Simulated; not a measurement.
# I2B2Cl2, PBE: a self-consistent calculation at fixed positions

Program: an electronic-structure code (development build), plane waves with its own PAW datasets. The cell is a known structure type with other elements put in, then strained and with its atoms displaced. It was generated, and needn't be a real material.

## Input

Lengths are in Å, energies in eV and positions fractional. Keys for the starting density, mixing and convergence are left out.

```yaml
crystal:
  lattice:
    - [4.014554, 0.028705, 0.094443]
    - [0.024878, 3.351231, -0.061239]
    - [0.187724, -0.140452, 8.166182]
  atoms:
    - { symbol: I, position: [0.983059, 0.500373, 0.120449] }
    - { symbol: I, position: [0.507608, 0.973282, 0.885322] }
    - { symbol: B, position: [0.987396, 0.993969, 0.971683] }
    - { symbol: B, position: [0.484378, 0.511391, 0.029924] }
    - { symbol: Cl, position: [0.991195, 0.992558, 0.339997] }
    - { symbol: Cl, position: [0.501379, 0.518215, 0.664729] }
kpoints:
  mp_grid: { grid: [5, 5, 3], shift: [0.5, 0.5, 0.5] }
magnetization:
  spin_polarized: false
scf:
  occupations: { method: fermi_dirac, width: 0.0251 }
  lower_state_search: "off"
hamiltonian:
  pseudopotentials: { kind: paw }
  xc: pbe
basis:
  ecutwfc: 420
```

## Result

- Free energy: -17484.4756 eV per cell, -2914.0793 eV per atom (its zero depends on the PAW datasets)
- Energy extrapolated to zero smearing: -17484.4727 eV per cell
- Valence electrons: 54
- k-points at the start of the run: 38
- Spin: not polarised

Electrons near each atom are the smooth valence density's integral over a sphere (radii in Å: I 1.40, B 1.15, Cl 1.28). The spheres may overlap, only waves up to 11 Å⁻¹ are summed, and the values aren't ionic charges.

| Atom | Electrons |
|---|---|
| I 1 | 15.77 |
| I 2 | 15.84 |
| B 3 | 3.53 |
| B 4 | 3.56 |
| Cl 5 | 6.35 |
| Cl 6 | 6.36 |

Long-wave Fourier components of the smooth valence density, as its integral over the cell times exp(-iG·r), in electrons:

| h k l | d, Å | Re | Im |
|---|---|---|---|
| 0 0 1 | 8.155 | 21.5 | -0.35 |
| 0 0 2 | 4.078 | 1.84 | 0.01 |
| 1 0 0 | 4.011 | -0.06 | 2.13 |
| 1 0 1 | 3.668 | 0.17 | -21.2 |
| 1 0 -1 | 3.534 | -1.01 | 22.8 |
| 0 1 0 | 3.349 | -0.12 | 2.69 |
| 0 1 -1 | 3.138 | 1.36 | -6.89 |
| 0 1 1 | 3.060 | -1.26 | 9.07 |
| 1 0 2 | 2.929 | -0.17 | -12.4 |
| 1 0 -2 | 2.795 | -0.85 | 12.2 |
| 0 0 3 | 2.719 | -2.80 | 0.30 |
| 0 1 -2 | 2.635 | 2.03 | -23.4 |
| 1 1 0 | 2.591 | -9.61 | -1.85 |
| 1 -1 0 | 2.551 | -9.42 | 1.46 |

This state isn't known to be the ground state.
